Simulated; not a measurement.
# Ga15N16, r2SCAN: a self-consistent calculation at fixed positions

Program: an electronic-structure code (development build), plane waves with its own PAW datasets. The cell is a crystal's, with a point defect. It was generated, and needn't be a real material. It carries a charge of -1 e.

## Input

Lengths are in Å, energies in eV and positions fractional. Keys for the starting density, mixing and convergence are left out.

```yaml
crystal:
  lattice:
    - [-4.56594872, 4.56594872, 4.56594872]
    - [4.56594872, -4.56594872, 4.56594872]
    - [4.56594872, 4.56594872, -4.56594872]
  atoms:
    - { symbol: Ga, position: [0.0, 0.25, 0.75] }
    - { symbol: Ga, position: [0.0, 0.5, 0.5] }
    - { symbol: Ga, position: [0.0, 0.75, 0.25] }
    - { symbol: Ga, position: [0.25, 0.0, 0.75] }
    - { symbol: Ga, position: [0.25, 0.25, 0.5] }
    - { symbol: Ga, position: [0.25, 0.5, 0.25] }
    - { symbol: Ga, position: [0.25, 0.75, 0.0] }
    - { symbol: Ga, position: [0.5, 0.0, 0.5] }
    - { symbol: Ga, position: [0.5, 0.25, 0.25] }
    - { symbol: Ga, position: [0.5, 0.5, 0.0] }
    - { symbol: Ga, position: [0.5, 0.75, 0.75] }
    - { symbol: Ga, position: [0.75, 0.0, 0.25] }
    - { symbol: Ga, position: [0.75, 0.25, 0.0] }
    - { symbol: Ga, position: [0.75, 0.5, 0.75] }
    - { symbol: Ga, position: [0.75, 0.75, 0.5] }
    - { symbol: "N", position: [0.25, 0.25, 0.25], spin: 0.5 }
    - { symbol: "N", position: [0.25, 0.5, 0.0] }
    - { symbol: "N", position: [0.25, 0.75, 0.75] }
    - { symbol: "N", position: [0.25, 0.0, 0.5] }
    - { symbol: "N", position: [0.5, 0.25, 0.0] }
    - { symbol: "N", position: [0.5, 0.5, 0.75] }
    - { symbol: "N", position: [0.5, 0.75, 0.5] }
    - { symbol: "N", position: [0.5, 0.0, 0.25] }
    - { symbol: "N", position: [0.75, 0.25, 0.75] }
    - { symbol: "N", position: [0.75, 0.5, 0.5] }
    - { symbol: "N", position: [0.75, 0.75, 0.25] }
    - { symbol: "N", position: [0.75, 0.0, 0.0], spin: 0.5 }
    - { symbol: "N", position: [0.0, 0.25, 0.5] }
    - { symbol: "N", position: [0.0, 0.5, 0.25] }
    - { symbol: "N", position: [0.0, 0.75, 0.0], spin: 0.5 }
    - { symbol: "N", position: [0.0, 0.0, 0.75], spin: 0.5 }
kpoints:
  mp_grid: { grid: [3, 3, 3], shift: [0.5, 0.5, 0.5] }
magnetization:
  spin_polarized: true
scf:
  occupations: { method: fermi_dirac, width: 0.0112 }
hamiltonian:
  pseudopotentials: { kind: paw }
  xc: r2scan
basis:
  ecutwfc: 500
total_charge: -1
```

## Result

- Free energy: -63014.3824 eV per cell, -2032.7220 eV per atom (its zero depends on the PAW datasets)
- Energy extrapolated to zero smearing: -63014.3816 eV per cell
- Valence electrons: 276
- k-points at the start of the run: 4
- Spin: collinear

Electrons near each atom are the smooth valence density's integral over a sphere (radii in Å: Ga 1.40, N 1.02). The spheres may overlap, only waves up to 11 Å⁻¹ are summed, and the values aren't ionic charges. The spin moments are the program's own, from other spheres that don't overlap.

| Atom | Electrons | Spin moment, μB |
|---|---|---|
| Ga 1 | 12.74 | 0.00 |
| Ga 2 | 12.77 | 0.00 |
| Ga 3 | 12.74 | 0.00 |
| Ga 4 | 12.74 | 0.00 |
| Ga 5 | 12.74 | 0.00 |
| Ga 6 | 12.74 | 0.00 |
| Ga 7 | 12.74 | 0.00 |
| Ga 8 | 12.77 | 0.00 |
| Ga 9 | 12.74 | 0.00 |
| Ga 10 | 12.77 | 0.00 |
| Ga 11 | 12.74 | 0.00 |
| Ga 12 | 12.74 | 0.00 |
| Ga 13 | 12.74 | 0.00 |
| Ga 14 | 12.74 | 0.00 |
| Ga 15 | 12.74 | 0.00 |
| N 16 | 4.78 | 0.36 |
| N 17 | 4.99 | 0.02 |
| N 18 | 4.99 | 0.02 |
| N 19 | 4.99 | 0.02 |
| N 20 | 4.99 | 0.02 |
| N 21 | 4.99 | 0.02 |
| N 22 | 4.99 | 0.02 |
| N 23 | 4.99 | 0.02 |
| N 24 | 4.99 | 0.02 |
| N 25 | 4.99 | 0.02 |
| N 26 | 4.99 | 0.02 |
| N 27 | 4.78 | 0.36 |
| N 28 | 4.99 | 0.02 |
| N 29 | 4.99 | 0.02 |
| N 30 | 4.78 | 0.36 |
| N 31 | 4.78 | 0.36 |

Long-wave Fourier components of the smooth valence density, as the integral over the cell of the density times exp(-iG·r), in electrons:

| h k l | d, Å | Re | Im |
|---|---|---|---|
| 0 0 1 | 6.457 | -11.6 | 0.00 |
| 0 1 0 | 6.457 | -11.6 | 0.00 |
| 0 1 -1 | 6.457 | -11.6 | 0.00 |
| 1 0 0 | 6.457 | -11.6 | 0.00 |
| 1 0 -1 | 6.457 | -11.6 | 0.00 |
| 1 -1 0 | 6.457 | -11.6 | 0.00 |
| 1 1 -1 | 4.566 | -10.7 | 0.00 |
| 1 -1 1 | 4.566 | -10.7 | 0.00 |
| 1 -1 -1 | 4.566 | -10.7 | 0.00 |
| 0 1 1 | 3.728 | -9.89 | -0.02 |
| 0 1 -2 | 3.728 | -9.89 | -0.02 |
| 0 2 -1 | 3.728 | -9.89 | 0.02 |
| 1 0 1 | 3.728 | -9.89 | -0.02 |
| 1 0 -2 | 3.728 | -9.89 | -0.02 |

This state isn't known to be the ground state.
